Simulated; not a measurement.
# Tl2K2, r2SCAN: a self-consistent calculation at fixed positions

Program: an electronic-structure code (development build), plane waves with its own PAW datasets. The cell is a known structure type with other elements put in, then strained and with its atoms displaced. It was generated, and needn't be a real material.

## Input

Lengths are in Å, energies in eV and positions fractional. Keys for the starting density, mixing and convergence are left out.

```yaml
crystal:
  lattice:
    - [-0.038985, 4.418127, 4.444154]
    - [4.274221, 0.048739, 4.35643]
    - [4.351504, 4.407686, -0.028544]
  atoms:
    - { symbol: Tl, position: [0.556949, 0.394124, 0.556074] }
    - { symbol: Tl, position: [0.688774, 0.709728, 0.7638] }
    - { symbol: K, position: [0.977102, 0.983241, 0.012233] }
    - { symbol: K, position: [0.211595, 0.334772, 0.212756] }
kpoints:
  mp_grid: { grid: [4, 4, 4], shift: [0.0, 0.0, 0.0] }
magnetization:
  spin_polarized: false
scf:
  occupations: { method: fermi_dirac }
  lower_state_search: "off"
hamiltonian:
  pseudopotentials: { kind: paw }
  xc: r2scan
basis:
  ecutwfc: 500
```

## Result

- Free energy: -26002.1403 eV per cell, -6500.5351 eV per atom (its zero depends on the PAW datasets)
- Energy extrapolated to zero smearing: -26002.1019 eV per cell
- Valence electrons: 44
- k-points at the start of the run: 36
- Spin: not polarised

Electrons near each atom are the smooth valence density's integral over a sphere (radii in Å: Tl 1.40, K 1.40). The spheres may overlap, only waves up to 11 Å⁻¹ are summed, and the values aren't ionic charges.

| Atom | Electrons |
|---|---|
| Tl 1 | 11.22 |
| Tl 2 | 11.22 |
| K 3 | 7.82 |
| K 4 | 7.83 |

Long-wave Fourier components of the smooth valence density, as the integral over the cell of the density times exp(-iG·r), in electrons:

| h k l | d, Å | Re | Im |
|---|---|---|---|
| 1 0 0 | 5.107 | -4.95 | 7.38 |
| 0 0 1 | 5.092 | -0.23 | 6.51 |
| 1 1 1 | 5.047 | 2.33 | -0.20 |
| 0 1 0 | 4.973 | -7.22 | -1.62 |
| 1 1 0 | 4.413 | 1.50 | 0.69 |
| 1 0 1 | 4.388 | -1.17 | -11.4 |
| 0 1 1 | 4.331 | -0.05 | 3.41 |
| 1 0 -1 | 3.133 | 23.9 | 4.41 |
| 2 1 1 | 3.133 | 21.0 | 5.54 |
| 1 1 2 | 3.096 | 23.1 | 1.83 |
| 0 1 -1 | 3.091 | 19.2 | 5.77 |
| 1 -1 0 | 3.069 | 19.4 | -1.33 |
| 1 2 1 | 3.051 | 19.7 | 7.61 |
| 2 1 0 | 2.683 | 3.56 | 3.47 |

This state isn't known to be the ground state.
